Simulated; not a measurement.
# NaOCN, a composed functional: a self-consistent calculation at fixed positions

Program: an electronic-structure code (development build), plane waves with its own PAW datasets. The cell is strained, with displaced atoms. It was generated, and needn't be a real material.

## Input

Lengths are in Å, energies in eV and positions fractional. Keys for the starting density, mixing and convergence are left out.

```yaml
crystal:
  lattice:
    - [1.154655, -3.457925, 0.033536]
    - [0.055186, 1.987603, -3.047606]
    - [4.426871, 3.539848, -0.081388]
  atoms:
    - { symbol: Na, position: [0.504524, 0.505825, 0.497944] }
    - { symbol: O, position: [0.920951, 0.071077, 0.759072] }
    - { symbol: C, position: [0.007228, 0.01046, 0.984578] }
    - { symbol: "N", position: [0.070847, 0.918713, 0.230427] }
kpoints:
  mp_grid: { grid: [4, 4, 2], shift: [0, 0, 0] }
magnetization:
  spin_polarized: false
scf:
  occupations: { method: fermi_dirac }
hamiltonian:
  pseudopotentials: { kind: paw }
  xc: { exchange: pbe, correlation: pbe, exx: { coeff: 0.323 } }
basis:
  ecutwfc: 420
```

## Result

The hybrid ran on the mesh above. Its free energy and density were then corrected to a 6×6×4 mesh, by adding the change that a PBE run showed between the two meshes.

- Free energy: -2689.7003 eV per cell, -672.4251 eV per atom (its zero depends on the PAW datasets)
- Valence electrons: 24
- k-points at the start of the run: 20
- Spin: not polarised

Electrons near each atom are the smooth valence density's integral over a sphere (radii in Å: Na 1.40, O 0.95, C 1.06, N 1.02). The spheres may overlap, only waves up to 11 Å⁻¹ are summed, and the values aren't ionic charges.

| Atom | Electrons |
|---|---|
| Na 1 | 8.27 |
| O 2 | 6.11 |
| C 3 | 5.44 |
| N 4 | 5.16 |

Long-wave Fourier components of the smooth valence density, as its integral over the cell times exp(-iG·r), in electrons:

| h k l | d, Å | Re | Im |
|---|---|---|---|
| 0 0 1 | 5.176 | -3.92 | 1.03 |
| 1 -1 -1 | 3.132 | 2.41 | -0.92 |
| 1 0 0 | 3.052 | 2.54 | 0.74 |
| 0 1 0 | 3.022 | 2.48 | -0.13 |
| 0 1 1 | 2.920 | 12.7 | 1.03 |
| 1 -1 0 | 2.901 | 13.1 | 0.90 |
| 1 0 -1 | 2.887 | 12.6 | -1.44 |
| 0 0 2 | 2.588 | 0.95 | 0.04 |
| 1 -1 -2 | 2.503 | 4.80 | -1.10 |
| 1 0 1 | 2.430 | 5.12 | 0.81 |
| 0 1 -1 | 2.381 | 5.06 | -1.48 |
| 0 1 2 | 2.238 | -9.19 | 0.39 |
| 1 0 -2 | 2.197 | -9.07 | -0.42 |
| 1 -1 1 | 2.180 | -8.77 | 0.58 |

This state isn't known to be the ground state.
